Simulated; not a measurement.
# Cl8Pt2K4, a composed functional: a self-consistent calculation at fixed positions

Program: an electronic-structure code (development build), plane waves with its own PAW datasets. The cell is a slab in vacuum. It was generated, and needn't be a real material.

## Input

Lengths are in Å, energies in eV and positions fractional. Keys for the starting density, mixing and convergence are left out.

```yaml
crystal:
  lattice:
    - [4.019017, 0.0, 0.0]
    - [-0.122822, -9.627135, 0.0]
    - [0.0, 0.0, 18.303332]
  atoms:
    - { symbol: Cl, position: [0.964579, 0.883625, 0.063227] }
    - { symbol: Cl, position: [0.01351, 0.383412, 0.329502] }
    - { symbol: Cl, position: [0.985283, 0.610668, 0.205208] }
    - { symbol: Cl, position: [0.03899, 0.129743, 0.476168] }
    - { symbol: Cl, position: [0.056987, 0.388103, 0.074404] }
    - { symbol: Cl, position: [0.041642, 0.91019, 0.349331] }
    - { symbol: Cl, position: [0.01972, 0.164516, 0.201552] }
    - { symbol: Cl, position: [0.01384, 0.669552, 0.476768] }
    - { symbol: Pt, position: [0.015404, 0.376547, 0.216348] }
    - { symbol: Pt, position: [0.045122, 0.900232, 0.481419] }
    - { symbol: K, position: [0.514265, 0.149311, 0.075626] }
    - { symbol: K, position: [0.531743, 0.635441, 0.346284] }
    - { symbol: K, position: [0.5053, 0.64307, 0.074407] }
    - { symbol: K, position: [0.535204, 0.141454, 0.344408] }
kpoints:
  mp_grid: { grid: [5, 2, 1], shift: [0.0, 0.0, 0.0] }
magnetization:
  spin_polarized: false
scf:
  occupations: { method: fermi_dirac }
  lower_state_search: "off"
hamiltonian:
  pseudopotentials: { kind: paw }
  xc: { exchange: { rpw86: 0.73, slater: 0.27 }, correlation: lyp }
basis:
  ecutwfc: 420
```

## Result

- Free energy: -39710.1193 eV per cell, -2836.4371 eV per atom (its zero depends on the PAW datasets)
- Energy extrapolated to zero smearing: -39710.0370 eV per cell
- Valence electrons: 128
- k-points at the start of the run: 6
- Spin: not polarised

Electrons near each atom are the smooth valence density's integral over a sphere (radii in Å: Cl 1.28, Pt 1.40, K 1.40). The spheres may overlap, only waves up to 11 Å⁻¹ are summed, and the values aren't ionic charges.

| Atom | Electrons |
|---|---|
| Cl 1 | 6.16 |
| Cl 2 | 6.51 |
| Cl 3 | 6.30 |
| Cl 4 | 6.29 |
| Cl 5 | 6.19 |
| Cl 6 | 6.17 |
| Cl 7 | 6.53 |
| Cl 8 | 6.28 |
| Pt 9 | 17.51 |
| Pt 10 | 16.94 |
| K 11 | 7.83 |
| K 12 | 7.82 |
| K 13 | 7.83 |
| K 14 | 7.86 |

Long-wave Fourier components of the smooth valence density, as its integral over the cell times exp(-iG·r), in electrons:

| h k l | d, Å | Re | Im |
|---|---|---|---|
| 0 0 1 | 18.303 | -12.6 | -74.5 |
| 0 1 0 | 9.627 | 1.43 | -3.42 |
| 0 0 2 | 9.152 | 9.27 | -2.93 |
| 0 1 1 | 8.520 | -31.4 | -1.45 |
| 0 1 -1 | 8.520 | -5.40 | -25.1 |
| 0 1 2 | 6.633 | 18.8 | 33.4 |
| 0 1 -2 | 6.633 | 34.6 | 12.8 |
| 0 0 3 | 6.101 | -12.3 | -21.3 |
| 0 1 3 | 5.153 | 9.27 | -17.3 |
| 0 1 -3 | 5.153 | -17.5 | 13.6 |
| 0 2 0 | 4.814 | -1.55 | 2.70 |
| 0 2 1 | 4.655 | -3.09 | -1.38 |
| 0 2 -1 | 4.655 | -4.59 | -4.79 |
| 0 0 4 | 4.576 | 12.9 | -7.65 |

This state isn't known to be the ground state.
